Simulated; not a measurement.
# Sn3NiAu, HSE06: a self-consistent calculation at fixed positions

Program: an electronic-structure code (development build), plane waves with its own PAW datasets. The cell is a known structure type with other elements put in, then strained and with its atoms displaced. It was generated, and needn't be a real material.

## Input

Lengths are in Å, energies in eV and positions fractional. Keys for the starting density, mixing and convergence are left out.

```yaml
crystal:
  lattice:
    - [0.067553, 4.543739, -0.048474]
    - [4.558267, 0.067553, 0.012737]
    - [2.298292, 2.361279, -5.178637]
  atoms:
    - { symbol: Sn, position: [0.720619, 0.253173, 0.52252] }
    - { symbol: Sn, position: [0.268635, 0.72426, 0.502202] }
    - { symbol: Sn, position: [0.498047, 0.456911, 0.123356] }
    - { symbol: Ni, position: [0.688461, 0.673016, 0.665501] }
    - { symbol: Au, position: [0.983346, 0.024791, 0.978744] }
kpoints:
  mp_grid: { grid: [3, 3, 2], shift: [0, 0, 0] }
magnetization:
  spin_polarized: false
scf:
  occupations: { method: fermi_dirac }
hamiltonian:
  pseudopotentials: { kind: paw }
  xc: hse06
basis:
  ecutwfc: 420
```

## Result

The hybrid ran on the mesh above. Its free energy and density were then corrected to a 5×4×4 mesh, by adding the change that a PBE run showed between the two meshes.

- Free energy: -37073.6195 eV per cell, -7414.7239 eV per atom (its zero depends on the PAW datasets)
- Valence electrons: 79
- k-points at the start of the run: 10
- Spin: not polarised

Electrons near each atom are the smooth valence density's integral over a sphere (radii in Å: Sn 1.40, Ni 1.38, Au 1.40). The spheres may overlap, only waves up to 11 Å⁻¹ are summed, and the values aren't ionic charges.

| Atom | Electrons |
|---|---|
| Sn 1 | 12.36 |
| Sn 2 | 12.35 |
| Sn 3 | 12.29 |
| Ni 4 | 18.19 |
| Au 5 | 17.72 |

Long-wave Fourier components of the smooth valence density, as its integral over the cell times exp(-iG·r), in electrons:

| h k l | d, Å | Re | Im |
|---|---|---|---|
| 0 0 1 | 5.160 | -6.77 | 10.1 |
| 1 0 1 | 4.190 | -0.78 | -1.89 |
| 0 1 0 | 4.178 | -4.41 | 8.62 |
| 0 1 1 | 4.159 | 0.68 | -8.60 |
| 1 0 0 | 4.124 | -4.51 | 15.7 |
| 1 1 1 | 3.266 | 16.9 | -5.94 |
| 1 -1 0 | 3.170 | 17.6 | 0.27 |
| 1 1 2 | 2.773 | 23.3 | 6.71 |
| 1 0 2 | 2.771 | 22.7 | 9.93 |
| 0 1 -1 | 2.753 | 20.2 | -10.2 |
| 1 1 0 | 2.746 | 24.4 | -6.88 |
| 0 1 2 | 2.737 | 18.4 | 8.26 |
| 1 -1 1 | 2.724 | 22.7 | 7.91 |
| 1 0 -1 | 2.714 | 21.5 | -7.10 |

This state isn't known to be the ground state.
